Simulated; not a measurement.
# Sm2Ru4Ga9, PBE: a self-consistent calculation at fixed positions

Program: an electronic-structure code (development build), plane waves with its own PAW datasets. The cell is a crystal's, with a point defect. It was generated, and needn't be a real material.

## Input

Lengths are in Å, energies in eV and positions fractional. Keys for the starting density, mixing and convergence are left out.

```yaml
crystal:
  lattice:
    - [-0.00103, 6.139227, -0.066063]
    - [6.196865, -0.00103, -0.082138]
    - [3.188005, 3.141555, -7.03364]
  atoms:
    - { symbol: Sm, position: [0.508731, 0.004642, 0.005755] }
    - { symbol: Sm, position: [0.985742, 0.494425, 0.004801] }
    - { symbol: Ru, position: [0.1869, 0.180199, 0.6363] }
    - { symbol: Ru, position: [0.830698, 0.819032, 0.357306] }
    - { symbol: Ru, position: [0.252545, 0.755113, 0.505444] }
    - { symbol: Ru, position: [0.499272, 0.48306, 0.012302] }
    - { symbol: Ga, position: [0.429208, 0.429801, 0.693937] }
    - { symbol: Ga, position: [0.419415, 0.859246, 0.700533] }
    - { symbol: Ga, position: [0.852681, 0.862443, 0.693171] }
    - { symbol: Ga, position: [0.867178, 0.450155, 0.702084] }
    - { symbol: Ga, position: [0.547465, 0.15271, 0.299926] }
    - { symbol: Ga, position: [0.567312, 0.544691, 0.307562] }
    - { symbol: Ga, position: [0.127722, 0.553279, 0.304195] }
    - { symbol: Ga, position: [0.135347, 0.161229, 0.293399] }
    - { symbol: Ga, position: [0.988376, 0.004215, 0.997558] }
kpoints:
  mp_grid: { grid: [3, 3, 3], shift: [0.0, 0.0, 0.0] }
magnetization:
  spin_polarized: false
scf:
  occupations: { method: fermi_dirac }
  lower_state_search: "off"
hamiltonian:
  pseudopotentials: { kind: paw }
  xc: pbe
basis:
  ecutwfc: 420
```

## Result

- Free energy: -74047.7930 eV per cell, -4936.5195 eV per atom (its zero depends on the PAW datasets)
- Energy extrapolated to zero smearing: -74046.9899 eV per cell
- Valence electrons: 213
- k-points at the start of the run: 14
- Spin: not polarised

Electrons near each atom are the smooth valence density's integral over a sphere (radii in Å: Sm 1.40, Ru 1.40, Ga 1.40). The spheres may overlap, only waves up to 11 Å⁻¹ are summed, and the values aren't ionic charges.

| Atom | Electrons |
|---|---|
| Sm 1 | 13.82 |
| Sm 2 | 13.85 |
| Ru 3 | 15.18 |
| Ru 4 | 15.09 |
| Ru 5 | 15.27 |
| Ru 6 | 15.10 |
| Ga 7 | 12.22 |
| Ga 8 | 12.24 |
| Ga 9 | 12.19 |
| Ga 10 | 12.24 |
| Ga 11 | 12.33 |
| Ga 12 | 12.22 |
| Ga 13 | 12.20 |
| Ga 14 | 12.29 |
| Ga 15 | 12.10 |

Long-wave Fourier components of the smooth valence density, as its integral over the cell times exp(-iG·r), in electrons:

| h k l | d, Å | Re | Im |
|---|---|---|---|
| 0 0 1 | 6.957 | -9.40 | -1.87 |
| 0 1 1 | 5.715 | -6.17 | -12.7 |
| 1 0 1 | 5.660 | -1.17 | 17.3 |
| 0 1 0 | 5.605 | -5.95 | 8.09 |
| 1 0 0 | 5.572 | -2.26 | -13.3 |
| 1 -1 0 | 4.362 | 17.7 | -4.43 |
| 1 1 1 | 4.359 | 17.8 | 0.89 |
| 0 1 2 | 3.760 | -2.04 | 10.4 |
| 1 1 2 | 3.751 | 0.03 | 0.41 |
| 1 0 2 | 3.739 | -9.01 | -5.62 |
| 1 -1 -1 | 3.701 | -3.62 | 3.09 |
| 1 -1 1 | 3.690 | -5.87 | -0.81 |
| 0 1 -1 | 3.667 | -0.10 | -15.8 |
| 1 0 -1 | 3.663 | -6.48 | 14.1 |

This state isn't known to be the ground state.
